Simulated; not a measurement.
# K2PdO2, r2SCAN: a self-consistent calculation at fixed positions

Program: an electronic-structure code (development build), plane waves with its own PAW datasets. The cell is a slab in vacuum. It was generated, and needn't be a real material.

## Input

Lengths are in Å, energies in eV and positions fractional. Keys for the starting density, mixing and convergence are left out.

```yaml
crystal:
  lattice:
    - [9.219303, 0.0, 0.0]
    - [2.627886, 6.461156, 0.0]
    - [0.0, 0.0, 18.37275262]
  atoms:
    - { symbol: K, position: [0.584695, 0.700319, 0.46264162] }
    - { symbol: K, position: [0.002601, 0.359671, 0.53735838] }
    - { symbol: Pd, position: [0.813202, 0.00453, 0.49247581] }
    - { symbol: O, position: [0.713321, 0.304499, 0.47440092] }
    - { symbol: O, position: [0.883891, 0.743031, 0.51013319] }
kpoints:
  mp_grid: { grid: [2, 3, 1], shift: [0.5, 0.0, 0.0] }
magnetization:
  spin_polarized: false
scf:
  occupations: { method: gaussian, width: 0.0376 }
  lower_state_search: "off"
hamiltonian:
  pseudopotentials: { kind: paw }
  xc: r2scan
efield:
  axis: 3
  dipole_correction: true
basis:
  ecutwfc: 500
```

## Result

- Free energy: -11204.1136 eV per cell, -2240.8227 eV per atom (its zero depends on the PAW datasets)
- Energy extrapolated to zero smearing: -11204.0987 eV per cell
- Valence electrons: 48
- k-points at the start of the run: 3
- Spin: not polarised

Electrons near each atom are the smooth valence density's integral over a sphere (radii in Å: K 1.40, Pd 1.40, O 0.95). The spheres may overlap, only waves up to 11 Å⁻¹ are summed, and the values aren't ionic charges.

| Atom | Electrons |
|---|---|
| K 1 | 7.81 |
| K 2 | 7.81 |
| Pd 3 | 17.80 |
| O 4 | 5.50 |
| O 5 | 5.68 |

Long-wave Fourier components of the smooth valence density, as the integral over the cell of the density times exp(-iG·r), in electrons:

| h k l | d, Å | Re | Im |
|---|---|---|---|
| 0 0 1 | 18.373 | -46.8 | -1.47 |
| 0 0 2 | 9.186 | 43.3 | 2.80 |
| 1 0 0 | 8.540 | 10.9 | 29.8 |
| 1 0 1 | 7.744 | -8.35 | -25.7 |
| 1 0 -1 | 7.744 | -13.1 | -32.7 |
| 0 1 0 | 6.461 | 6.94 | 1.14 |
| 1 1 0 | 6.454 | 2.17 | 5.57 |
| 1 0 2 | 6.255 | 5.75 | 20.9 |
| 1 0 -2 | 6.255 | 14.7 | 34.1 |
| 0 0 3 | 6.124 | -38.2 | -3.88 |
| 0 1 1 | 6.095 | -5.43 | -2.15 |
| 0 1 -1 | 6.095 | -8.63 | -0.17 |
| 1 1 1 | 6.089 | -2.29 | -8.07 |
| 1 1 -1 | 6.089 | -2.17 | -3.57 |

This state isn't known to be the ground state.
